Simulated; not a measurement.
# Bi2F6Cs2, PBE: a self-consistent calculation at fixed positions

Program: an electronic-structure code (development build), plane waves with its own PAW datasets. The cell is a known structure type with other elements put in, then strained and with its atoms displaced. It was generated, and needn't be a real material.

## Input

Lengths are in Å, energies in eV and positions fractional. Keys for the starting density, mixing and convergence are left out.

```yaml
crystal:
  lattice:
    - [-0.014472, 4.760882, 4.704666]
    - [4.803785, -0.03659, 4.726785]
    - [4.779175, 4.758391, -0.011981]
  atoms:
    - { symbol: Bi, position: [0.901586, 0.04221, 0.035525] }
    - { symbol: Bi, position: [0.505647, 0.529856, 0.465654] }
    - { symbol: F, position: [0.778331, 0.228472, 0.216083] }
    - { symbol: F, position: [0.227303, 0.776004, 0.263847] }
    - { symbol: F, position: [0.229972, 0.788285, 0.761139] }
    - { symbol: F, position: [0.764124, 0.251942, 0.709527] }
    - { symbol: F, position: [0.273413, 0.261466, 0.72547] }
    - { symbol: F, position: [0.787817, 0.738671, 0.238966] }
    - { symbol: Cs, position: [0.283802, 0.290185, 0.202031] }
    - { symbol: Cs, position: [0.692735, 0.752378, 0.792699] }
kpoints:
  mp_grid: { grid: [3, 3, 4], shift: [0.0, 0.0, 0.5] }
magnetization:
  spin_polarized: false
scf:
  occupations: { method: fermi_dirac }
  lower_state_search: "off"
hamiltonian:
  pseudopotentials: { kind: paw }
  xc: pbe
basis:
  ecutwfc: 420
```

## Result

- Free energy: -40986.4684 eV per cell, -4098.6468 eV per atom (its zero depends on the PAW datasets)
- Energy extrapolated to zero smearing: -40986.3846 eV per cell
- Valence electrons: 90
- k-points at the start of the run: 18
- Spin: not polarised

Electrons near each atom are the smooth valence density's integral over a sphere (radii in Å: Bi 1.40, F 0.96, Cs 1.40). The spheres may overlap, only waves up to 11 Å⁻¹ are summed, and the values aren't ionic charges.

| Atom | Electrons |
|---|---|
| Bi 1 | 13.22 |
| Bi 2 | 12.65 |
| F 3 | 6.86 |
| F 4 | 6.66 |
| F 5 | 6.63 |
| F 6 | 6.67 |
| F 7 | 6.64 |
| F 8 | 6.74 |
| Cs 9 | 6.70 |
| Cs 10 | 6.69 |

Long-wave Fourier components of the smooth valence density, as its integral over the cell times exp(-iG·r), in electrons:

| h k l | d, Å | Re | Im |
|---|---|---|---|
| 0 1 0 | 5.535 | 0.81 | -0.84 |
| 1 0 0 | 5.501 | -1.67 | 6.60 |
| 0 0 1 | 5.497 | 2.50 | -4.98 |
| 1 1 1 | 5.479 | 2.15 | 1.56 |
| 0 1 1 | 4.799 | 23.1 | -2.33 |
| 1 0 1 | 4.778 | 23.0 | 3.43 |
| 1 1 0 | 4.722 | 24.2 | 2.60 |
| 1 -1 0 | 3.400 | 10.6 | 5.73 |
| 1 1 2 | 3.372 | 14.0 | -0.66 |
| 0 1 -1 | 3.370 | 12.3 | -3.10 |
| 1 2 1 | 3.369 | 13.4 | -3.21 |
| 1 0 -1 | 3.362 | 9.39 | 8.55 |
| 2 1 1 | 3.346 | 10.6 | 7.84 |
| 0 2 1 | 2.898 | -5.15 | -4.29 |

This state isn't known to be the ground state.
